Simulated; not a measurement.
# F6CrCs2Pt, PBE +U: a self-consistent calculation at fixed positions

Program: an electronic-structure code (development build), plane waves with its own PAW datasets. The cell is a crystal's, with a point defect. It was generated, and needn't be a real material.

## Input

Lengths are in Å, energies in eV and positions fractional. Keys for the starting density, mixing and convergence are left out.

```yaml
crystal:
  lattice:
    - [0.134827, 4.693237, 4.628405]
    - [4.741518, -0.02053, 4.783762]
    - [4.725695, 4.832772, -0.004708]
  atoms:
    - { symbol: F, position: [0.802452, 0.193466, 0.192807] }
    - { symbol: F, position: [0.199527, 0.816305, 0.179943] }
    - { symbol: F, position: [0.179053, 0.835602, 0.793785] }
    - { symbol: F, position: [0.773562, 0.201085, 0.823533] }
    - { symbol: F, position: [0.203532, 0.197095, 0.815442] }
    - { symbol: F, position: [0.803437, 0.797146, 0.181181] }
    - { symbol: Cr, position: [0.995186, 0.006005, 0.001993], spin: 3.0 }
    - { symbol: Cs, position: [0.228333, 0.279194, 0.240566] }
    - { symbol: Cs, position: [0.75658, 0.768783, 0.716844] }
    - { symbol: Pt, position: [0.530443, 0.463008, 0.57441] }
kpoints:
  mp_grid: { grid: [4, 3, 4], shift: [0.0, 0.5, 0.0] }
magnetization:
  spin_polarized: true
scf:
  occupations: { method: gaussian, width: 0.0152 }
hamiltonian:
  pseudopotentials: { kind: paw }
  xc: pbe
  hubbard:
    sites: [{ species: Cr, l: d, u_eff: 6.73 }]
    projectors: all-electron-ortho-atomic
basis:
  ecutwfc: 420
```

## Result

- Free energy: -32091.4907 eV per cell, -3209.1491 eV per atom (its zero depends on the PAW datasets)
- Energy extrapolated to zero smearing: -32091.4907 eV per cell
- Valence electrons: 92
- k-points at the start of the run: 26
- Spin: collinear
- Total spin moment of the cell: about 4.0 μB

Electrons near each atom are the smooth valence density's integral over a sphere (radii in Å: F 0.96, Cr 1.40, Cs 1.40, Pt 1.40). The spheres may overlap, only waves up to 11 Å⁻¹ are summed, and the values aren't ionic charges. The spin moments are the program's own, from other spheres that don't overlap.

| Atom | Electrons | Spin moment, μB |
|---|---|---|
| F 1 | 6.77 | 0.01 |
| F 2 | 6.74 | 0.01 |
| F 3 | 6.76 | 0.00 |
| F 4 | 6.71 | 0.05 |
| F 5 | 6.71 | 0.02 |
| F 6 | 6.71 | 0.02 |
| Cr 7 | 15.20 | 2.26 |
| Cs 8 | 6.68 | 0.00 |
| Cs 9 | 6.68 | 0.00 |
| Pt 10 | 16.36 | 0.73 |

Eigenvalues of the Hubbard occupation matrices (spin up; spin down):

- Cr 7 3d: 0.23 0.26 0.98 0.98 0.98; 0.07 0.09 0.09 0.17 0.21

Long-wave Fourier components of the smooth valence density, as its integral over the cell times exp(-iG·r), in electrons:

| h k l | d, Å | Re | Im |
|---|---|---|---|
| 0 1 0 | 5.517 | 11.2 | -4.55 |
| 0 0 1 | 5.490 | 12.8 | 6.65 |
| 1 1 1 | 5.487 | 10.1 | 6.12 |
| 1 0 0 | 5.279 | 10.2 | 3.68 |
| 1 0 1 | 4.770 | 27.6 | -10.3 |
| 1 1 0 | 4.705 | 29.9 | 1.62 |
| 0 1 1 | 4.663 | 30.5 | -3.70 |
| 0 1 -1 | 3.409 | 21.0 | 4.24 |
| 1 1 2 | 3.379 | 18.6 | -8.80 |
| 1 2 1 | 3.368 | 22.3 | -3.76 |
| 2 1 1 | 3.293 | 18.0 | -6.31 |
| 1 -1 0 | 3.292 | 21.6 | -5.78 |
| 1 0 -1 | 3.259 | 21.4 | 4.17 |
| 1 0 2 | 2.906 | 3.01 | 9.56 |

This state isn't known to be the ground state.
